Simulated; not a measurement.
# Nd2O3, PBE: a self-consistent calculation at fixed positions

Program: an electronic-structure code (development build), plane waves with its own PAW datasets. The cell is strained, with displaced atoms. It was generated, and needn't be a real material.

## Input

Lengths are in Å, energies in eV and positions fractional. Keys for the starting density, mixing and convergence are left out.

```yaml
crystal:
  lattice:
    - [3.845755, -0.000888, -0.00738]
    - [-1.923646, 3.331017, -0.006312]
    - [-0.01155, -0.018075, 6.018648]
  atoms:
    - { symbol: Nd, position: [0.346453, 0.668607, 0.246617] }
    - { symbol: Nd, position: [0.648802, 0.328969, 0.743574] }
    - { symbol: O, position: [0.247588, 0.273418, 0.97781] }
    - { symbol: O, position: [0.779729, 0.029629, 0.999517] }
    - { symbol: O, position: [0.004197, 0.741362, 0.985109] }
kpoints:
  mp_grid: { grid: [5, 5, 3], shift: [0.5, 0.5, 0.5] }
magnetization:
  spin_polarized: false
scf:
  occupations: { method: fermi_dirac }
  lower_state_search: "off"
hamiltonian:
  pseudopotentials: { kind: paw }
  xc: pbe
basis:
  ecutwfc: 420
```

## Result

- Free energy: -16356.7757 eV per cell, -3271.3551 eV per atom (its zero depends on the PAW datasets)
- Energy extrapolated to zero smearing: -16356.3505 eV per cell
- Valence electrons: 46
- k-points at the start of the run: 38
- Spin: not polarised

Electrons near each atom are the smooth valence density's integral over a sphere (radii in Å: Nd 1.40, O 0.95). The spheres may overlap, only waves up to 11 Å⁻¹ are summed, and the values aren't ionic charges.

| Atom | Electrons |
|---|---|
| Nd 1 | 11.89 |
| Nd 2 | 12.05 |
| O 3 | 5.84 |
| O 4 | 5.79 |
| O 5 | 5.77 |

Long-wave Fourier components of the smooth valence density, as the integral over the cell of the density times exp(-iG·r), in electrons:

| h k l | d, Å | Re | Im |
|---|---|---|---|
| 0 0 1 | 6.019 | 16.4 | 1.32 |
| 1 -1 0 | 3.331 | -2.28 | 0.64 |
| 0 1 0 | 3.330 | -3.63 | -0.82 |
| 1 0 0 | 3.330 | -3.12 | -0.32 |
| 0 0 2 | 3.009 | -0.03 | 1.29 |
| 0 1 -1 | 2.921 | -8.12 | -0.28 |
| 1 0 -1 | 2.921 | 14.8 | -0.72 |
| 1 -1 -1 | 2.915 | -8.06 | 0.36 |
| 1 -1 1 | 2.914 | 15.5 | 1.65 |
| 0 1 1 | 2.907 | 14.5 | -0.36 |
| 1 0 1 | 2.906 | -4.62 | -0.22 |
| 1 0 -2 | 2.240 | 7.62 | -0.86 |
| 0 1 -2 | 2.240 | 6.46 | -0.53 |
| 1 -1 -2 | 2.233 | 6.11 | -0.56 |

This state isn't known to be the ground state. Spin polarisation was switched off, and a magnetic state may lie much lower.
